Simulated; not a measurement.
# MoCl6In2, PBE: a self-consistent calculation at fixed positions

Program: an electronic-structure code (development build), plane waves with its own PAW datasets. The cell is a known structure type with other elements put in, at an estimated volume. It was generated, and needn't be a real material.

## Input

Lengths are in Å, energies in eV and positions fractional. Keys for the starting density, mixing and convergence are left out.

```yaml
crystal:
  lattice:
    - [0.0, 4.716378, 4.716378]
    - [4.716378, 0.0, 4.716378]
    - [4.716378, 4.716378, 0.0]
  atoms:
    - { symbol: Mo, position: [0.0, 0.0, 0.0] }
    - { symbol: Cl, position: [0.765, 0.235, 0.235] }
    - { symbol: Cl, position: [0.235, 0.765, 0.235] }
    - { symbol: Cl, position: [0.235, 0.765, 0.765] }
    - { symbol: Cl, position: [0.765, 0.235, 0.765] }
    - { symbol: Cl, position: [0.235, 0.235, 0.765] }
    - { symbol: Cl, position: [0.765, 0.765, 0.235] }
    - { symbol: In, position: [0.25, 0.25, 0.25] }
    - { symbol: In, position: [0.75, 0.75, 0.75] }
kpoints:
  mp_grid: { grid: [4, 4, 4], shift: [0.0, 0.0, 0.0] }
magnetization:
  spin_polarized: false
scf:
  occupations: { method: fermi_dirac }
  lower_state_search: "off"
hamiltonian:
  pseudopotentials: { kind: paw }
  xc: pbe
basis:
  ecutwfc: 420
```

## Result

- Free energy: -22634.9392 eV per cell, -2514.9932 eV per atom (its zero depends on the PAW datasets)
- Energy extrapolated to zero smearing: -22634.8267 eV per cell
- Valence electrons: 82
- k-points at the start of the run: 8
- Spin: not polarised

Electrons near each atom are the smooth valence density's integral over a sphere (radii in Å: Mo 1.40, Cl 1.28, In 1.40). The spheres may overlap, only waves up to 11 Å⁻¹ are summed, and the values aren't ionic charges.

| Atom | Electrons |
|---|---|
| Mo 1 | 13.48 |
| Cl 2 | 6.35 |
| Cl 3 | 6.35 |
| Cl 4 | 6.35 |
| Cl 5 | 6.35 |
| Cl 6 | 6.35 |
| Cl 7 | 6.35 |
| In 8 | 11.20 |
| In 9 | 11.20 |

Long-wave Fourier components of the smooth valence density, as its integral over the cell times exp(-iG·r), in electrons:

| h k l | d, Å | Re | Im |
|---|---|---|---|
| 0 0 1 | 5.446 | 14.5 | 0.00 |
| 0 1 0 | 5.446 | 14.5 | 0.00 |
| 1 0 0 | 5.446 | 14.5 | 0.00 |
| 1 1 1 | 5.446 | 14.5 | 0.00 |
| 0 1 1 | 4.716 | 1.44 | 0.00 |
| 1 0 1 | 4.716 | 1.44 | 0.00 |
| 1 1 0 | 4.716 | 1.44 | 0.00 |
| 0 1 -1 | 3.335 | 17.1 | 0.00 |
| 1 0 -1 | 3.335 | 17.1 | 0.00 |
| 1 1 2 | 3.335 | 17.1 | 0.00 |
| 1 2 1 | 3.335 | 17.1 | 0.00 |
| 1 -1 0 | 3.335 | 17.1 | 0.00 |
| 2 1 1 | 3.335 | 17.1 | 0.00 |
| 0 1 2 | 2.844 | 6.66 | 0.00 |

This state isn't known to be the ground state.
